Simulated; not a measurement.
# In4Au2Ca2, ωPBEh: a self-consistent calculation at fixed positions

Program: an electronic-structure code (development build), plane waves with its own PAW datasets. The cell is strained, with displaced atoms. It was generated, and needn't be a real material.

## Input

Lengths are in Å, energies in eV and positions fractional. Keys for the starting density, mixing and convergence are left out.

```yaml
crystal:
  lattice:
    - [4.596462, 0.036981, -0.058996]
    - [2.254682, -5.490643, 0.015883]
    - [0.098211, 0.064152, -7.698134]
  atoms:
    - { symbol: In, position: [0.429597, 0.255659, 0.944133] }
    - { symbol: In, position: [0.604286, 0.754035, 0.471316] }
    - { symbol: In, position: [0.620291, 0.70778, 0.053121] }
    - { symbol: In, position: [0.381365, 0.256029, 0.539844] }
    - { symbol: Au, position: [0.788164, 0.402408, 0.739588] }
    - { symbol: Au, position: [0.212543, 0.589845, 0.259163] }
    - { symbol: Ca, position: [0.101681, 0.886143, 0.742051] }
    - { symbol: Ca, position: [0.945385, 0.153553, 0.258961] }
kpoints:
  mp_grid: { grid: [3, 2, 2], shift: [0, 0, 0] }
magnetization:
  spin_polarized: false
scf:
  occupations: { method: fermi_dirac }
hamiltonian:
  pseudopotentials: { kind: paw }
  xc: wpbeh
basis:
  ecutwfc: 420
```

## Result

The hybrid ran on the mesh above. Its free energy and density were then corrected to a 4×3×3 mesh, by adding the change that a PBE run showed between the two meshes.

- Free energy: -52317.3777 eV per cell, -6539.6722 eV per atom (its zero depends on the PAW datasets)
- Valence electrons: 110
- k-points at the start of the run: 8
- Spin: not polarised

Electrons near each atom are the smooth valence density's integral over a sphere (radii in Å: In 1.40, Au 1.40, Ca 1.40). The spheres may overlap, only waves up to 11 Å⁻¹ are summed, and the values aren't ionic charges.

| Atom | Electrons |
|---|---|
| In 1 | 11.48 |
| In 2 | 11.51 |
| In 3 | 11.45 |
| In 4 | 11.54 |
| Au 5 | 17.94 |
| Au 6 | 17.89 |
| Ca 7 | 8.43 |
| Ca 8 | 8.38 |

Long-wave Fourier components of the smooth valence density, as its integral over the cell times exp(-iG·r), in electrons:

| h k l | d, Å | Re | Im |
|---|---|---|---|
| 0 0 1 | 7.696 | -3.94 | 0.99 |
| 0 1 0 | 5.508 | -19.9 | -2.37 |
| 0 1 -1 | 4.514 | -18.6 | -2.60 |
| 0 1 1 | 4.445 | 15.2 | 2.17 |
| 1 0 0 | 4.264 | -11.2 | -0.06 |
| 1 1 0 | 4.217 | 2.24 | -3.18 |
| 0 0 2 | 3.848 | -10.5 | -1.06 |
| 1 0 1 | 3.778 | -16.5 | 0.86 |
| 1 1 1 | 3.725 | 15.9 | 2.31 |
| 1 0 -1 | 3.684 | 13.5 | 4.51 |
| 1 1 -1 | 3.672 | -10.6 | -0.71 |
| 0 1 -2 | 3.179 | 8.22 | 0.50 |
| 0 1 2 | 3.131 | 13.1 | 3.20 |
| 1 0 2 | 2.900 | -30.8 | 2.43 |

This state isn't known to be the ground state.
